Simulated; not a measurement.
# ZnAg, r2SCAN0: a self-consistent calculation at fixed positions

Program: an electronic-structure code (development build), plane waves with its own PAW datasets. The cell matches entry 1509567 of the Crystallography Open Database, at 1.035 times its volume per atom.

## Input

Lengths are in Å, energies in eV and positions fractional. Keys for the starting density, mixing and convergence are left out.

```yaml
crystal:
  lattice:
    - [3.123379, 0.0, 0.0]
    - [0.0, 3.123379, 0.0]
    - [0.0, 0.0, 3.123379]
  atoms:
    - { symbol: Zn, position: [0.5, 0.5, 0.5] }
    - { symbol: Ag, position: [0.0, 0.0, 0.0] }
kpoints:
  mp_grid: { grid: [4, 4, 4], shift: [0, 0, 0] }
magnetization:
  spin_polarized: false
scf:
  occupations: { method: fermi_dirac }
hamiltonian:
  pseudopotentials: { kind: paw }
  xc: r2scan0
basis:
  ecutwfc: 500
```

## Result

The hybrid ran on the mesh above. Its free energy and density were then corrected to a 6×6×6 mesh, by adding the change that an r2SCAN run showed between the two meshes.

- Free energy: -10927.7370 eV per cell, -5463.8685 eV per atom (its zero depends on the PAW datasets)
- Valence electrons: 31
- k-points at the start of the run: 10
- Spin: not polarised

Electrons near each atom are the smooth valence density's integral over a sphere (radii in Å: Zn 1.40, Ag 1.40). The spheres may overlap, only waves up to 11 Å⁻¹ are summed, and the values aren't ionic charges.

| Atom | Electrons |
|---|---|
| Zn 1 | 11.32 |
| Ag 2 | 18.15 |

Long-wave Fourier components of the smooth valence density, as its integral over the cell times exp(-iG·r), in electrons:

| h k l | d, Å | Re | Im |
|---|---|---|---|
| 0 0 1 | 3.123 | 4.38 | 0.00 |
| 0 1 0 | 3.123 | 4.38 | 0.00 |
| 1 0 0 | 3.123 | 4.38 | 0.00 |
| 0 1 1 | 2.209 | 16.4 | 0.00 |
| 0 1 -1 | 2.209 | 16.4 | 0.00 |
| 1 0 1 | 2.209 | 16.4 | 0.00 |
| 1 0 -1 | 2.209 | 16.4 | 0.00 |
| 1 1 0 | 2.209 | 16.4 | 0.00 |
| 1 -1 0 | 2.209 | 16.4 | 0.00 |
| 1 1 1 | 1.803 | 1.28 | 0.00 |
| 1 1 -1 | 1.803 | 1.28 | 0.00 |
| 1 -1 1 | 1.803 | 1.28 | 0.00 |
| 1 -1 -1 | 1.803 | 1.28 | 0.00 |
| 0 0 2 | 1.562 | 10.7 | 0.00 |

This state isn't known to be the ground state.
